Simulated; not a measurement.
# K2NiPb6, a composed functional: a self-consistent calculation at fixed positions

Program: an electronic-structure code (development build), plane waves with its own PAW datasets. The cell is a known structure type with other elements put in, then strained and with its atoms displaced. It was generated, and needn't be a real material.

## Input

Lengths are in Å, energies in eV and positions fractional. Keys for the starting density, mixing and convergence are left out.

```yaml
crystal:
  lattice:
    - [-0.0241, 4.996364, 5.019427]
    - [4.980242, 0.010224, 4.985103]
    - [4.996611, 4.978408, -0.006145]
  atoms:
    - { symbol: K, position: [0.26429, 0.245958, 0.251211] }
    - { symbol: K, position: [0.758417, 0.744733, 0.747145] }
    - { symbol: Ni, position: [0.989934, 0.007655, 0.985696] }
    - { symbol: Pb, position: [0.769647, 0.244769, 0.228476] }
    - { symbol: Pb, position: [0.246412, 0.757663, 0.251285] }
    - { symbol: Pb, position: [0.240869, 0.765801, 0.756665] }
    - { symbol: Pb, position: [0.756247, 0.23313, 0.753209] }
    - { symbol: Pb, position: [0.234179, 0.254129, 0.756081] }
    - { symbol: Pb, position: [0.779902, 0.749849, 0.232858] }
kpoints:
  mp_grid: { grid: [3, 3, 3], shift: [0.0, 0.0, 0.0] }
magnetization:
  spin_polarized: false
scf:
  occupations: { method: fermi_dirac }
  lower_state_search: "off"
hamiltonian:
  pseudopotentials: { kind: paw }
  xc: { exchange: r2scan, correlation: pbe }
basis:
  ecutwfc: 500
```

## Result

- Free energy: -80443.0917 eV per cell, -8938.1213 eV per atom (its zero depends on the PAW datasets)
- Energy extrapolated to zero smearing: -80443.0690 eV per cell
- Valence electrons: 120
- k-points at the start of the run: 14
- Spin: not polarised

Electrons near each atom are the smooth valence density's integral over a sphere (radii in Å: K 1.40, Ni 1.38, Pb 1.40). The spheres may overlap, only waves up to 11 Å⁻¹ are summed, and the values aren't ionic charges.

| Atom | Electrons |
|---|---|
| K 1 | 7.91 |
| K 2 | 7.91 |
| Ni 3 | 18.57 |
| Pb 4 | 12.09 |
| Pb 5 | 12.04 |
| Pb 6 | 12.11 |
| Pb 7 | 12.11 |
| Pb 8 | 12.07 |
| Pb 9 | 12.11 |

Long-wave Fourier components of the smooth valence density, as its integral over the cell times exp(-iG·r), in electrons:

| h k l | d, Å | Re | Im |
|---|---|---|---|
| 1 0 0 | 5.798 | 22.3 | 0.84 |
| 0 0 1 | 5.771 | 20.1 | 1.63 |
| 1 1 1 | 5.761 | 18.8 | 1.65 |
| 0 1 0 | 5.745 | 19.4 | -0.79 |
| 1 1 0 | 5.005 | 24.3 | 1.05 |
| 0 1 1 | 5.000 | 24.2 | 0.71 |
| 1 0 1 | 4.982 | 23.9 | 3.96 |
| 1 0 -1 | 3.552 | 9.46 | 1.55 |
| 2 1 1 | 3.541 | 8.81 | 1.48 |
| 1 -1 0 | 3.532 | 8.69 | 0.58 |
| 1 1 2 | 3.527 | 8.67 | 2.38 |
| 1 2 1 | 3.523 | 8.76 | 2.87 |
| 0 1 -1 | 3.521 | 8.68 | -3.06 |
| 2 1 0 | 3.029 | 11.6 | 1.31 |

This state isn't known to be the ground state.
